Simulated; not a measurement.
# Eu3TaSe6, a composed functional: a self-consistent calculation at fixed positions

Program: an electronic-structure code (development build), plane waves with its own PAW datasets. The cell is disordered. It was generated, and needn't be a real material.

## Input

Lengths are in Å, energies in eV and positions fractional. Keys for the starting density, mixing and convergence are left out.

```yaml
crystal:
  lattice:
    - [6.099099, 0.305645, 1.664609]
    - [0.136385, 5.806859, 0.174439]
    - [-0.328854, 0.605186, 6.663181]
  atoms:
    - { symbol: Eu, position: [0.3441, 0.985054, 0.296534] }
    - { symbol: Ta, position: [0.852603, 0.502322, 0.055161] }
    - { symbol: Se, position: [0.742324, 0.064843, 0.990337] }
    - { symbol: Se, position: [0.353521, 0.789481, 0.727349] }
    - { symbol: Se, position: [0.743684, 0.768551, 0.714845] }
    - { symbol: Se, position: [0.60849, 0.584868, 0.449605] }
    - { symbol: Se, position: [0.699593, 0.156541, 0.456134] }
    - { symbol: Se, position: [0.032122, 0.037004, 0.686514] }
    - { symbol: Eu, position: [0.365482, 0.279742, 0.820112] }
    - { symbol: Eu, position: [0.077399, 0.491601, 0.449157] }
kpoints:
  mp_grid: { grid: [3, 3, 3], shift: [0.5, 0.0, 0.5] }
magnetization:
  spin_polarized: false
scf:
  occupations: { method: fermi_dirac }
  lower_state_search: "off"
hamiltonian:
  pseudopotentials: { kind: paw }
  xc: { exchange: { slater: 0.89, rpbe: 0.11 }, correlation: lyp }
basis:
  ecutwfc: 420
```

## Result

- Free energy: -67311.3139 eV per cell, -6731.1314 eV per atom (its zero depends on the PAW datasets)
- Energy extrapolated to zero smearing: -67310.0802 eV per cell
- Valence electrons: 160
- k-points at the start of the run: 14
- Spin: not polarised

Electrons near each atom are the smooth valence density's integral over a sphere (radii in Å: Eu 1.40, Ta 1.40, Se 1.40). The spheres may overlap, only waves up to 11 Å⁻¹ are summed, and the values aren't ionic charges.

| Atom | Electrons |
|---|---|
| Eu 1 | 14.85 |
| Ta 2 | 10.84 |
| Se 3 | 15.13 |
| Se 4 | 15.24 |
| Se 5 | 15.33 |
| Se 6 | 15.25 |
| Se 7 | 15.06 |
| Se 8 | 15.32 |
| Eu 9 | 14.84 |
| Eu 10 | 14.83 |

Long-wave Fourier components of the smooth valence density, as its integral over the cell times exp(-iG·r), in electrons:

| h k l | d, Å | Re | Im |
|---|---|---|---|
| 0 0 1 | 6.501 | -25.7 | 25.3 |
| 1 0 0 | 6.167 | -9.90 | 16.3 |
| 0 1 0 | 5.761 | 14.4 | 1.05 |
| 1 0 1 | 5.037 | 6.99 | 6.29 |
| 0 1 1 | 4.555 | -2.30 | 2.29 |
| 1 1 0 | 4.329 | -6.38 | -7.44 |
| 0 1 -1 | 4.104 | 19.2 | -20.4 |
| 1 -1 0 | 4.100 | -4.61 | 4.11 |
| 1 0 -1 | 4.066 | -2.03 | 2.40 |
| 1 1 1 | 4.053 | -13.5 | 19.8 |
| 1 -1 1 | 3.576 | -10.8 | 27.6 |
| 1 -1 -1 | 3.369 | 9.55 | -32.0 |
| 1 1 -1 | 3.276 | 0.19 | 5.91 |
| 0 0 2 | 3.250 | -0.37 | 13.0 |

This state isn't known to be the ground state.
